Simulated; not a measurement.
# Pd4, PBEsol with spin-orbit coupling: a self-consistent calculation at fixed positions

Program: an electronic-structure code (development build), plane waves with its own PAW datasets. The cell is a known structure type with other elements put in, at an estimated volume. It was generated, and needn't be a real material.

## Input

Lengths are in Å, energies in eV and positions fractional. Keys for the starting density, mixing and convergence are left out.

```yaml
crystal:
  lattice:
    - [5.128926, -2.961192, 0.0]
    - [-1.709642, 0.987064, 2.982469]
    - [1.709642, 2.961192, 0.0]
  atoms:
    - { symbol: Pd, position: [0.23349, 0.70047, 0.0], spin: 1, spin_axis: [-0.00678, 0.85983, 0.51053] }
    - { symbol: Pd, position: [0.73349, 0.70047, 0.5], spin: 1, spin_axis: [0.33413, -0.59595, -0.73021] }
    - { symbol: Pd, position: [0.26651, 0.29953, 0.5], spin: 1, spin_axis: [-0.56968, 0.46439, 0.67809] }
    - { symbol: Pd, position: [0.76651, 0.29953, 0.0], spin: 1, spin_axis: [-0.92441, 0.37788, -0.05161] }
kpoints:
  mp_grid: { grid: [4, 6, 5], shift: [0.5, 0.0, 0.5] }
magnetization:
  noncollinear: true
  spin_orbit: true
scf:
  occupations: { method: methfessel_paxton, width: 0.0216 }
hamiltonian:
  pseudopotentials: { kind: paw_fr }
  xc: pbesol
basis:
  ecutwfc: 420
```

## Result

- Free energy: -27630.7396 eV per cell, -6907.6849 eV per atom (its zero depends on the PAW datasets)
- Energy extrapolated to zero smearing: -27630.7397 eV per cell
- Valence electrons: 72
- k-points at the start of the run: 120
- Spin: spinor wavefunctions, with every site's spin moment under 0.01 μB

Electrons near each atom are the smooth valence density's integral over a sphere (radii in Å: Pd 1.40). The spheres may overlap, only waves up to 11 Å⁻¹ are summed, and the values aren't ionic charges.

| Atom | Electrons |
|---|---|
| Pd 1 | 17.75 |
| Pd 2 | 17.75 |
| Pd 3 | 17.75 |
| Pd 4 | 17.75 |

Long-wave Fourier components of the smooth valence density, as its integral over the cell times exp(-iG·r), in electrons:

| h k l | d, Å | Re | Im |
|---|---|---|---|
| 0 1 0 | 2.982 | -14.2 | 0.00 |
| 1 0 -1 | 2.811 | 4.58 | 0.00 |
| 1 0 1 | 2.811 | 4.58 | 0.00 |
| 2 -1 0 | 2.811 | 4.58 | 0.00 |
| 1 -1 -1 | 2.469 | -37.8 | 0.00 |
| 1 -1 1 | 2.469 | -37.8 | 0.00 |
| 2 0 0 | 2.469 | -37.8 | 0.00 |
| 1 1 -1 | 1.785 | 22.4 | 0.00 |
| 2 -2 0 | 1.785 | 22.4 | 0.00 |
| 1 1 1 | 1.785 | 22.4 | 0.00 |
| 0 0 2 | 1.710 | 22.6 | 0.00 |
| 3 -1 -1 | 1.710 | 22.6 | 0.00 |
| 3 -1 1 | 1.710 | 22.6 | 0.00 |
| 1 -2 -1 | 1.532 | 8.88 | 0.00 |

This state isn't known to be the ground state.
